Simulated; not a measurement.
# ZnPtC6N6, r2SCAN: a self-consistent calculation at fixed positions

Program: an electronic-structure code (development build), plane waves with its own PAW datasets. The cell is strained, with displaced atoms. It was generated, and needn't be a real material.

## Input

Lengths are in Å, energies in eV and positions fractional. Keys for the starting density, mixing and convergence are left out.

```yaml
crystal:
  lattice:
    - [-0.00028986, 5.19471082, 5.19393723]
    - [5.19443725, -0.00042921, 5.19407659]
    - [5.19494695, 5.19535987, -0.00093891]
  atoms:
    - { symbol: Zn, position: [0.48477488, 0.50092143, 0.50544624] }
    - { symbol: Pt, position: [0.01285085, 0.99503383, 0.00426261] }
    - { symbol: C, position: [0.18748366, 0.19695652, 0.80681062] }
    - { symbol: C, position: [0.8087201, 0.80706473, 0.19489816] }
    - { symbol: C, position: [0.80399884, 0.2008353, 0.19941418] }
    - { symbol: C, position: [0.20314982, 0.80206022, 0.81425649] }
    - { symbol: C, position: [0.18708836, 0.82224093, 0.18057511] }
    - { symbol: C, position: [0.78870536, 0.18630157, 0.81003884] }
    - { symbol: "N", position: [0.31053226, 0.29648605, 0.69215002] }
    - { symbol: "N", position: [0.70771301, 0.6946372, 0.29226769] }
    - { symbol: "N", position: [0.70207217, 0.28659838, 0.29817567] }
    - { symbol: "N", position: [0.27531789, 0.71522399, 0.69156502] }
    - { symbol: "N", position: [0.29950426, 0.70073478, 0.30361411] }
    - { symbol: "N", position: [0.70109432, 0.31049017, 0.71408465] }
kpoints:
  mp_grid: { grid: [3, 3, 3], shift: [0.0, 0.0, 0.0] }
magnetization:
  spin_polarized: false
scf:
  occupations: { method: fermi_dirac }
  lower_state_search: "off"
hamiltonian:
  pseudopotentials: { kind: paw }
  xc: r2scan
basis:
  ecutwfc: 500
```

## Result

- Free energy: -19670.1511 eV per cell, -1405.0108 eV per atom (its zero depends on the PAW datasets)
- Energy extrapolated to zero smearing: -19670.1511 eV per cell
- Valence electrons: 84
- k-points at the start of the run: 14
- Spin: not polarised

Electrons near each atom are the smooth valence density's integral over a sphere (radii in Å: Zn 1.40, Pt 1.40, C 1.06, N 1.02). The spheres may overlap, only waves up to 11 Å⁻¹ are summed, and the values aren't ionic charges.

| Atom | Electrons |
|---|---|
| Zn 1 | 11.60 |
| Pt 2 | 17.93 |
| C 3 | 4.72 |
| C 4 | 4.86 |
| C 5 | 5.50 |
| C 6 | 4.84 |
| C 7 | 4.65 |
| C 8 | 5.36 |
| N 9 | 5.37 |
| N 10 | 5.45 |
| N 11 | 5.89 |
| N 12 | 5.44 |
| N 13 | 5.20 |
| N 14 | 5.82 |

Long-wave Fourier components of the smooth valence density, as its integral over the cell times exp(-iG·r), in electrons:

| h k l | d, Å | Re | Im |
|---|---|---|---|
| 0 0 1 | 5.999 | 3.88 | -0.20 |
| 0 1 0 | 5.998 | 4.06 | 0.42 |
| 1 0 0 | 5.998 | 3.84 | -2.00 |
| 1 1 1 | 5.998 | 3.58 | -1.91 |
| 1 0 1 | 5.195 | 43.3 | -0.56 |
| 0 1 1 | 5.195 | 43.1 | -0.51 |
| 1 1 0 | 5.194 | 43.8 | 0.76 |
| 0 1 -1 | 3.674 | 14.6 | 1.11 |
| 1 1 2 | 3.674 | 13.9 | -0.39 |
| 1 0 -1 | 3.674 | 13.8 | 1.44 |
| 1 -1 0 | 3.673 | 13.3 | -2.11 |
| 2 1 1 | 3.673 | 13.5 | 0.38 |
| 1 2 1 | 3.673 | 13.8 | -1.31 |
| 1 0 2 | 3.133 | 1.86 | -3.80 |

This state isn't known to be the ground state.
